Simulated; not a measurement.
# YbIn5Co, PBE +U: a self-consistent calculation at fixed positions

Program: an electronic-structure code (development build), plane waves with its own PAW datasets. The cell is strained, with displaced atoms. It was generated, and needn't be a real material.

## Input

Lengths are in Å, energies in eV and positions fractional. Keys for the starting density, mixing and convergence are left out.

```yaml
crystal:
  lattice:
    - [4.61182, 0.158924, 0.035989]
    - [0.158924, 4.42943, 0.133231]
    - [0.058676, 0.217219, 7.690614]
  atoms:
    - { symbol: Yb, position: [0.01232, 0.974743, 0.004846], spin: 1.0 }
    - { symbol: In, position: [0.447457, 0.50875, 0.996388], spin: 0.0 }
    - { symbol: In, position: [0.493504, 0.989874, 0.301521], spin: 0.0 }
    - { symbol: In, position: [0.99734, 0.484795, 0.31204], spin: 0.0 }
    - { symbol: In, position: [0.521341, 0.011112, 0.678593], spin: 0.0 }
    - { symbol: In, position: [0.973097, 0.471179, 0.706004], spin: 0.0 }
    - { symbol: Co, position: [0.022791, 0.037319, 0.52247], spin: 3.0 }
kpoints:
  mp_grid: { grid: [4, 4, 3], shift: [0.5, 0.0, 0.0] }
magnetization:
  spin_polarized: true
scf:
  occupations: { method: fermi_dirac }
hamiltonian:
  pseudopotentials: { kind: paw }
  xc: pbe
  hubbard:
    projectors: all-electron-ortho-atomic
    sites:
      - { species: Co, l: d, u: 6.52, j: 0.5 }
      - { species: Yb, l: f, u: 3.14, j: 0.49 }
basis:
  ecutwfc: 420
```

## Result

- Free energy: -46907.8270 eV per cell, -6701.1181 eV per atom (its zero depends on the PAW datasets)
- Energy extrapolated to zero smearing: -46907.7777 eV per cell
- Valence electrons: 106
- k-points at the start of the run: 24
- Spin: collinear
- Total spin moment of the cell: about 1.9 μB

Electrons near each atom are the smooth valence density's integral over a sphere (radii in Å: Yb 1.40, In 1.40, Co 1.39). The spheres may overlap, only waves up to 11 Å⁻¹ are summed, and the values aren't ionic charges. The spin moments are the program's own, from other spheres that don't overlap.

| Atom | Electrons | Spin moment, μB |
|---|---|---|
| Yb 1 | 22.19 | -0.01 |
| In 2 | 11.53 | 0.00 |
| In 3 | 11.51 | 0.00 |
| In 4 | 11.57 | 0.00 |
| In 5 | 11.59 | -0.01 |
| In 6 | 11.61 | -0.01 |
| Co 7 | 16.62 | 1.86 |

Long-wave Fourier components of the smooth valence density, as its integral over the cell times exp(-iG·r), in electrons:

| h k l | d, Å | Re | Im |
|---|---|---|---|
| 0 0 1 | 7.680 | 1.62 | 1.74 |
| 1 0 0 | 4.603 | 25.0 | -4.14 |
| 0 1 0 | 4.416 | 24.0 | -2.49 |
| 1 0 1 | 3.970 | -5.41 | -1.47 |
| 0 1 1 | 3.927 | -2.68 | 8.12 |
| 1 0 -1 | 3.927 | -0.38 | -5.29 |
| 0 0 2 | 3.840 | 14.1 | -4.64 |
| 0 1 -1 | 3.736 | -7.43 | 6.99 |
| 1 1 0 | 3.304 | 5.45 | -4.17 |
| 1 1 1 | 3.094 | 23.3 | 10.7 |
| 1 -1 0 | 3.081 | 5.15 | 1.55 |
| 0 1 2 | 2.984 | 19.8 | -5.66 |
| 1 1 -1 | 2.979 | 22.0 | 6.70 |
| 1 0 2 | 2.967 | 21.1 | -9.07 |

This state isn't known to be the ground state.
